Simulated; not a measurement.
# P2O2Sc2, HSE06: a self-consistent calculation at fixed positions

Program: an electronic-structure code (development build), plane waves with its own PAW datasets. The cell is a known structure type with other elements put in, at an estimated volume. It was generated, and needn't be a real material.

## Input

Lengths are in Å, energies in eV and positions fractional. Keys for the starting density, mixing and convergence are left out.

```yaml
crystal:
  lattice:
    - [3.292366, 0.0, 0.0]
    - [0.0, 3.666808, 0.0]
    - [0.0, 0.0, 8.067479]
  atoms:
    - { symbol: P, position: [0.25, 0.25, 0.16758] }
    - { symbol: P, position: [0.75, 0.75, 0.83242] }
    - { symbol: O, position: [0.75, 0.75, 0.4679] }
    - { symbol: O, position: [0.25, 0.25, 0.5321] }
    - { symbol: Sc, position: [0.75, 0.25, 0.39341] }
    - { symbol: Sc, position: [0.25, 0.75, 0.60659] }
kpoints:
  mp_grid: { grid: [4, 3, 1], shift: [0, 0, 0] }
magnetization:
  spin_polarized: false
scf:
  occupations: { method: fermi_dirac }
hamiltonian:
  pseudopotentials: { kind: paw }
  xc: hse06
basis:
  ecutwfc: 420
```

## Result

The hybrid ran on the mesh above. Its free energy and density were then corrected to a 6×5×3 mesh, by adding the change that a PBE run showed between the two meshes.

- Free energy: -6920.7785 eV per cell, -1153.4631 eV per atom (its zero depends on the PAW datasets)
- Valence electrons: 44
- k-points at the start of the run: 6
- Spin: not polarised

Electrons near each atom are the smooth valence density's integral over a sphere (radii in Å: P 1.39, O 0.95, Sc 1.40). The spheres may overlap, only waves up to 11 Å⁻¹ are summed, and the values aren't ionic charges.

| Atom | Electrons |
|---|---|
| P 1 | 4.13 |
| P 2 | 4.13 |
| O 3 | 5.96 |
| O 4 | 5.96 |
| Sc 5 | 10.75 |
| Sc 6 | 10.75 |

Long-wave Fourier components of the smooth valence density, as its integral over the cell times exp(-iG·r), in electrons:

| h k l | d, Å | Re | Im |
|---|---|---|---|
| 0 0 1 | 8.068 | -22.6 | 0.00 |
| 0 0 2 | 4.034 | 10.2 | 0.00 |
| 0 1 1 | 3.338 | -10.3 | 0.00 |
| 0 1 -1 | 3.338 | 10.3 | 0.00 |
| 1 0 1 | 3.048 | 6.75 | 0.00 |
| 1 0 -1 | 3.048 | -6.75 | 0.00 |
| 0 1 2 | 2.713 | 5.82 | 0.00 |
| 0 1 -2 | 2.713 | -5.82 | 0.00 |
| 0 0 3 | 2.689 | -4.63 | 0.00 |
| 1 0 2 | 2.551 | -15.4 | 0.00 |
| 1 0 -2 | 2.551 | 15.4 | 0.00 |
| 1 1 0 | 2.450 | 0.77 | 0.00 |
| 1 -1 0 | 2.450 | -0.77 | 0.00 |
| 1 1 1 | 2.344 | -1.16 | 0.00 |

This state isn't known to be the ground state.
